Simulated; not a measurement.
# O8Cs2As2, PBE with spin-orbit coupling: a self-consistent calculation at fixed positions

Program: an electronic-structure code (development build), plane waves with its own PAW datasets. The cell is a known structure type with other elements put in, at an estimated volume. It was generated, and needn't be a real material.

## Input

Lengths are in Å, energies in eV and positions fractional. Keys for the starting density, mixing and convergence are left out.

```yaml
crystal:
  lattice:
    - [6.336439, 0.0, 0.0]
    - [0.0, 4.680143, 0.0]
    - [-3.04521, 0.0, 7.567552]
  atoms:
    - { symbol: O, position: [0.5457, 0.956, 0.704] }
    - { symbol: O, position: [0.4543, 0.456, 0.296] }
    - { symbol: Cs, position: [0.09711, 0.7934, 0.78213] }
    - { symbol: Cs, position: [0.90289, 0.2934, 0.21787] }
    - { symbol: O, position: [0.494, 0.3642, 0.8738] }
    - { symbol: O, position: [0.506, 0.8642, 0.1262] }
    - { symbol: As, position: [0.54168, 0.2912, 0.68915] }
    - { symbol: As, position: [0.45832, 0.7912, 0.31085] }
    - { symbol: O, position: [0.8398, 0.315, 0.8337] }
    - { symbol: O, position: [0.1602, 0.815, 0.1663] }
    - { symbol: O, position: [0.2339, 0.283, 0.5867] }
    - { symbol: O, position: [0.7661, 0.783, 0.4133] }
kpoints:
  mp_grid: { grid: [3, 4, 3], shift: [0.0, 0.0, 0.0] }
magnetization:
  noncollinear: true
  spin_orbit: true
scf:
  occupations: { method: cold, width: 0.0275 }
hamiltonian:
  pseudopotentials: { kind: paw_fr }
  xc: pbe
total_charge: -1
basis:
  ecutwfc: 420
```

## Result

- Free energy: -25582.3320 eV per cell, -2131.8610 eV per atom (its zero depends on the PAW datasets)
- Energy extrapolated to zero smearing: -25582.3321 eV per cell
- Valence electrons: 97
- k-points at the start of the run: 15
- Spin: spinor wavefunctions, with every site's spin moment under 0.01 μB

Electrons near each atom are the smooth valence density's integral over a sphere (radii in Å: O 0.95, Cs 1.40, As 1.40). The spheres may overlap, only waves up to 11 Å⁻¹ are summed, and the values aren't ionic charges.

| Atom | Electrons |
|---|---|
| O 1 | 5.82 |
| O 2 | 5.82 |
| Cs 3 | 6.73 |
| Cs 4 | 6.73 |
| O 5 | 5.63 |
| O 6 | 5.63 |
| As 7 | 16.69 |
| As 8 | 16.69 |
| O 9 | 5.54 |
| O 10 | 5.54 |
| O 11 | 5.53 |
| O 12 | 5.53 |

Long-wave Fourier components of the smooth valence density, as its integral over the cell times exp(-iG·r), in electrons:

| h k l | d, Å | Re | Im |
|---|---|---|---|
| 0 0 1 | 7.568 | -6.45 | 0.00 |
| 1 0 0 | 5.878 | -29.3 | 0.00 |
| 1 0 -1 | 5.811 | 12.7 | 0.00 |
| 0 1 1 | 3.980 | 27.6 | -2.75 |
| 0 1 -1 | 3.980 | -27.6 | 2.75 |
| 1 0 1 | 3.978 | 2.15 | 0.00 |
| 1 0 -2 | 3.916 | 23.4 | 0.00 |
| 0 0 2 | 3.784 | -33.2 | 0.00 |
| 1 1 0 | 3.661 | 7.06 | -1.02 |
| 1 -1 0 | 3.661 | -7.06 | -1.02 |
| 1 1 -1 | 3.645 | 34.5 | -4.38 |
| 1 -1 -1 | 3.645 | -34.5 | -4.38 |
| 2 0 -1 | 3.168 | -9.63 | 0.00 |
| 1 1 1 | 3.031 | -10.3 | -3.14 |

A later search on this cell and these settings reached a state 55 meV per atom lower, so the state above isn't the ground state.
